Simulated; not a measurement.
# Ni2O6Bi2, r2SCAN +U: a self-consistent calculation at fixed positions

Program: an electronic-structure code (development build), plane waves with its own PAW datasets. The cell is a known structure type with other elements put in, at an estimated volume. It was generated, and needn't be a real material.

## Input

Lengths are in Å, energies in eV and positions fractional. Keys for the starting density, mixing and convergence are left out.

```yaml
crystal:
  lattice:
    - [0.0, 3.94086895, 3.94086895]
    - [3.94086895, 0.0, 3.94086895]
    - [3.94086895, 3.94086895, 0.0]
  atoms:
    - { symbol: Ni, position: [0.0, 0.0, 0.0], spin: 3.0 }
    - { symbol: Ni, position: [0.5, 0.5, 0.5], spin: -3.0 }
    - { symbol: O, position: [0.75, 0.25, 0.25] }
    - { symbol: O, position: [0.25, 0.75, 0.75] }
    - { symbol: O, position: [0.25, 0.75, 0.25] }
    - { symbol: O, position: [0.75, 0.25, 0.75] }
    - { symbol: O, position: [0.25, 0.25, 0.75] }
    - { symbol: O, position: [0.75, 0.75, 0.25] }
    - { symbol: Bi, position: [0.25, 0.25, 0.25] }
    - { symbol: Bi, position: [0.75, 0.75, 0.75] }
kpoints:
  mp_grid: { grid: [4, 4, 4], shift: [0.0, 0.0, 0.0] }
magnetization:
  spin_polarized: true
scf:
  occupations: { method: gaussian, width: 0.04 }
hamiltonian:
  pseudopotentials: { kind: paw }
  xc: r2scan
  hubbard:
    projectors: all-electron-ortho-atomic
    sites: [{ species: Ni, l: d, u_eff: 2.27 }]
basis:
  ecutwfc: 500
```

## Result

- Free energy: -39916.4366 eV per cell, -3991.6437 eV per atom (its zero depends on the PAW datasets)
- Energy extrapolated to zero smearing: -39916.4346 eV per cell
- Valence electrons: 102
- k-points at the start of the run: 36 (the crystal's symmetry wasn't imposed)
- Spin: collinear
- Total spin moment of the cell: about -2.0 μB

Electrons near each atom are the smooth valence density's integral over a sphere (radii in Å: Ni 1.38, O 0.95, Bi 1.40). The spheres may overlap, only waves up to 11 Å⁻¹ are summed, and the values aren't ionic charges. The spin moments are the program's own, from other spheres that don't overlap.

| Atom | Electrons | Spin moment, μB |
|---|---|---|
| Ni 1 | 18.12 | -1.25 |
| Ni 2 | 18.12 | -1.25 |
| O 3 | 5.62 | 0.10 |
| O 4 | 5.62 | 0.10 |
| O 5 | 5.62 | 0.10 |
| O 6 | 5.62 | 0.10 |
| O 7 | 5.62 | 0.10 |
| O 8 | 5.62 | 0.10 |
| Bi 9 | 12.27 | -0.01 |
| Bi 10 | 12.27 | -0.01 |

Long-wave Fourier components of the smooth valence density, as the integral over the cell of the density times exp(-iG·r), in electrons:

| h k l | d, Å | Re | Im |
|---|---|---|---|
| 0 1 1 | 3.941 | 20.4 | 0.00 |
| 1 0 1 | 3.941 | 20.4 | 0.00 |
| 1 1 0 | 3.941 | 20.4 | 0.00 |
| 0 1 -1 | 2.787 | 31.6 | 0.00 |
| 1 0 -1 | 2.787 | 31.6 | 0.00 |
| 1 1 2 | 2.787 | 31.6 | 0.00 |
| 1 -1 0 | 2.787 | 31.6 | 0.00 |
| 1 2 1 | 2.787 | 31.6 | 0.00 |
| 2 1 1 | 2.787 | 31.6 | 0.00 |
| 0 0 2 | 2.275 | -9.31 | 0.00 |
| 0 2 0 | 2.275 | -9.31 | 0.00 |
| 2 0 0 | 2.275 | -9.31 | 0.00 |
| 2 2 2 | 2.275 | -9.31 | 0.00 |
| 0 2 2 | 1.970 | 46.9 | 0.00 |

This state isn't known to be the ground state.
